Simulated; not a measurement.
# ReF6YSr2, LDA: a self-consistent calculation at fixed positions

Program: an electronic-structure code (development build), plane waves with its own PAW datasets. The cell is a known structure type with other elements put in, at an estimated volume. It was generated, and needn't be a real material.

## Input

Lengths are in Å, energies in eV and positions fractional. Keys for the starting density, mixing and convergence are left out.

```yaml
crystal:
  lattice:
    - [0.0, 4.27254114, 4.27254114]
    - [4.27254114, 0.0, 4.27254114]
    - [4.27254114, 4.27254114, 0.0]
  atoms:
    - { symbol: Re, position: [0.0, 0.0, 0.0] }
    - { symbol: F, position: [0.75, 0.25, 0.25] }
    - { symbol: F, position: [0.25, 0.75, 0.25] }
    - { symbol: F, position: [0.25, 0.75, 0.75] }
    - { symbol: F, position: [0.75, 0.25, 0.75] }
    - { symbol: F, position: [0.25, 0.25, 0.75] }
    - { symbol: F, position: [0.75, 0.75, 0.25] }
    - { symbol: "Y", position: [0.5, 0.5, 0.5] }
    - { symbol: Sr, position: [0.25, 0.25, 0.25] }
    - { symbol: Sr, position: [0.75, 0.75, 0.75] }
kpoints:
  mp_grid: { grid: [4, 4, 4], shift: [0.0, 0.0, 0.0] }
magnetization:
  spin_polarized: true
  magnetic_field: -2.36
scf:
  occupations: { method: gaussian, width: 0.0131 }
hamiltonian:
  pseudopotentials: { kind: paw }
  xc: lda
basis:
  ecutwfc: 420
```

## Result

- Free energy: -26008.4782 eV per cell, -2600.8478 eV per atom (its zero depends on the PAW datasets)
- Energy extrapolated to zero smearing: -26008.4782 eV per cell
- Valence electrons: 88
- k-points at the start of the run: 8
- Spin: collinear, with every site's spin moment under 0.01 μB

Electrons near each atom are the smooth valence density's integral over a sphere (radii in Å: Re 1.40, F 0.96, Y 1.40, Sr 1.40). The spheres may overlap, only waves up to 11 Å⁻¹ are summed, and the values aren't ionic charges.

| Atom | Electrons |
|---|---|
| Re 1 | 13.78 |
| F 2 | 6.71 |
| F 3 | 6.71 |
| F 4 | 6.71 |
| F 5 | 6.71 |
| F 6 | 6.71 |
| F 7 | 6.71 |
| Y 8 | 9.35 |
| Sr 9 | 7.97 |
| Sr 10 | 7.97 |

Long-wave Fourier components of the smooth valence density, as its integral over the cell times exp(-iG·r), in electrons:

| h k l | d, Å | Re | Im |
|---|---|---|---|
| 0 0 1 | 4.934 | 3.95 | 0.00 |
| 0 1 0 | 4.934 | 3.95 | 0.00 |
| 1 0 0 | 4.934 | 3.95 | 0.00 |
| 1 1 1 | 4.934 | 3.95 | 0.00 |
| 0 1 1 | 4.272 | 17.8 | 0.00 |
| 1 0 1 | 4.272 | 17.8 | 0.00 |
| 1 1 0 | 4.272 | 17.8 | 0.00 |
| 0 1 -1 | 3.021 | 12.0 | 0.00 |
| 1 0 -1 | 3.021 | 12.0 | 0.00 |
| 1 1 2 | 3.021 | 12.0 | 0.00 |
| 1 2 1 | 3.021 | 12.0 | 0.00 |
| 1 -1 0 | 3.021 | 12.0 | 0.00 |
| 2 1 1 | 3.021 | 12.0 | 0.00 |
| 0 1 2 | 2.576 | 2.51 | 0.00 |

This state isn't known to be the ground state.
